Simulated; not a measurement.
# O6Ba2YRu, a composed functional: a self-consistent calculation at fixed positions

Program: an electronic-structure code (development build), plane waves with its own PAW datasets. The cell is strained, with displaced atoms. It was generated, and needn't be a real material.

## Input

Lengths are in Å, energies in eV and positions fractional. Keys for the starting density, mixing and convergence are left out.

```yaml
crystal:
  lattice:
    - [-0.016771, 4.138785, 4.168317]
    - [4.108858, -0.004136, 4.155682]
    - [4.089199, 4.10649, 0.015523]
  atoms:
    - { symbol: O, position: [0.738978, 0.269192, 0.277763] }
    - { symbol: O, position: [0.261722, 0.724765, 0.259922] }
    - { symbol: O, position: [0.236808, 0.736232, 0.737711] }
    - { symbol: O, position: [0.752302, 0.24738, 0.752892] }
    - { symbol: O, position: [0.255542, 0.293041, 0.737956] }
    - { symbol: O, position: [0.737714, 0.735459, 0.248847] }
    - { symbol: Ba, position: [0.223037, 0.240053, 0.254035] }
    - { symbol: Ba, position: [0.75959, 0.754731, 0.733499] }
    - { symbol: "Y", position: [0.992897, 0.994732, 0.990124] }
    - { symbol: Ru, position: [0.510522, 0.501368, 0.476605] }
kpoints:
  mp_grid: { grid: [4, 4, 4], shift: [0.5, 0.5, 0.5] }
magnetization:
  spin_polarized: false
scf:
  occupations: { method: fermi_dirac, width: 0.0238 }
  lower_state_search: "off"
hamiltonian:
  pseudopotentials: { kind: paw }
  xc: { exchange: r2scan, correlation: pbesol }
basis:
  ecutwfc: 500
```

## Result

- Free energy: -25143.9571 eV per cell, -2514.3957 eV per atom (its zero depends on the PAW datasets)
- Energy extrapolated to zero smearing: -25143.9484 eV per cell
- Valence electrons: 83
- k-points at the start of the run: 32
- Spin: not polarised

Electrons near each atom are the smooth valence density's integral over a sphere (radii in Å: O 0.95, Ba 1.40, Y 1.40, Ru 1.40). The spheres may overlap, only waves up to 11 Å⁻¹ are summed, and the values aren't ionic charges.

| Atom | Electrons |
|---|---|
| O 1 | 5.83 |
| O 2 | 5.75 |
| O 3 | 5.76 |
| O 4 | 5.77 |
| O 5 | 5.73 |
| O 6 | 5.79 |
| Ba 7 | 7.39 |
| Ba 8 | 7.38 |
| Y 9 | 9.47 |
| Ru 10 | 16.10 |

Long-wave Fourier components of the smooth valence density, as its integral over the cell times exp(-iG·r), in electrons:

| h k l | d, Å | Re | Im |
|---|---|---|---|
| 1 0 0 | 4.791 | -4.17 | 1.19 |
| 0 1 0 | 4.772 | -8.07 | 0.53 |
| 1 1 1 | 4.765 | -10.5 | 0.19 |
| 0 0 1 | 4.741 | -7.40 | -1.19 |
| 1 1 0 | 4.154 | 18.9 | 0.70 |
| 1 0 1 | 4.125 | 18.4 | 2.53 |
| 0 1 1 | 4.107 | 18.7 | 2.36 |
| 2 1 1 | 2.937 | 11.6 | 3.25 |
| 1 -1 0 | 2.923 | 11.9 | 1.10 |
| 1 2 1 | 2.922 | 12.8 | 4.12 |
| 1 0 -1 | 2.920 | 11.8 | -2.90 |
| 0 1 -1 | 2.917 | 12.0 | -1.43 |
| 1 1 2 | 2.898 | 11.7 | 4.74 |
| 2 1 0 | 2.507 | -1.50 | 1.50 |

This state isn't known to be the ground state.
